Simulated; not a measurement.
# NdSe2, PBE: a self-consistent calculation at fixed positions

Program: an electronic-structure code (development build), plane waves with its own PAW datasets. The cell is a crystal's, with a point defect. It was generated, and needn't be a real material.

## Input

Lengths are in Å, energies in eV and positions fractional. Keys for the starting density, mixing and convergence are left out.

```yaml
crystal:
  lattice:
    - [-2.963772, 0.005631, 2.970789]
    - [2.980041, -0.006358, 2.987059]
    - [-0.011989, 5.91609, -0.000727]
  atoms:
    - { symbol: Nd, position: [0.030473, 0.999029, 0.993631] }
    - { symbol: Se, position: [0.016627, 0.999523, 0.486464] }
    - { symbol: Se, position: [0.507699, 0.504383, 0.005979] }
kpoints:
  mp_grid: { grid: [4, 4, 3], shift: [0.0, 0.0, 0.5] }
magnetization:
  spin_polarized: false
scf:
  occupations: { method: fermi_dirac }
  lower_state_search: "off"
hamiltonian:
  pseudopotentials: { kind: paw }
  xc: pbe
basis:
  ecutwfc: 420
```

## Result

- Free energy: -18271.1364 eV per cell, -6090.3788 eV per atom (its zero depends on the PAW datasets)
- Energy extrapolated to zero smearing: -18270.8400 eV per cell
- Valence electrons: 46
- k-points at the start of the run: 26
- Spin: not polarised

Electrons near each atom are the smooth valence density's integral over a sphere (radii in Å: Nd 1.40, Se 1.40). The spheres may overlap, only waves up to 11 Å⁻¹ are summed, and the values aren't ionic charges.

| Atom | Electrons |
|---|---|
| Nd 1 | 11.42 |
| Se 2 | 14.82 |
| Se 3 | 15.06 |

Long-wave Fourier components of the smooth valence density, as its integral over the cell times exp(-iG·r), in electrons:

| h k l | d, Å | Re | Im |
|---|---|---|---|
| 0 0 1 | 5.916 | 10.9 | -1.34 |
| 0 1 0 | 4.219 | 8.97 | 0.46 |
| 1 0 0 | 4.196 | 8.71 | -2.46 |
| 0 1 -1 | 3.440 | -16.0 | 0.62 |
| 0 1 1 | 3.430 | -15.9 | 0.07 |
| 1 0 1 | 3.427 | -16.0 | 0.06 |
| 1 0 -1 | 3.418 | -16.0 | 0.60 |
| 1 1 0 | 2.979 | 28.0 | -3.11 |
| 1 -1 0 | 2.972 | 28.0 | -2.65 |
| 0 0 2 | 2.958 | 27.7 | 1.51 |
| 1 1 -1 | 2.661 | 5.63 | 0.22 |
| 1 1 1 | 2.660 | 5.48 | -1.76 |
| 1 -1 1 | 2.660 | 5.51 | -1.22 |
| 1 -1 -1 | 2.651 | 5.60 | 0.77 |

This state isn't known to be the ground state.
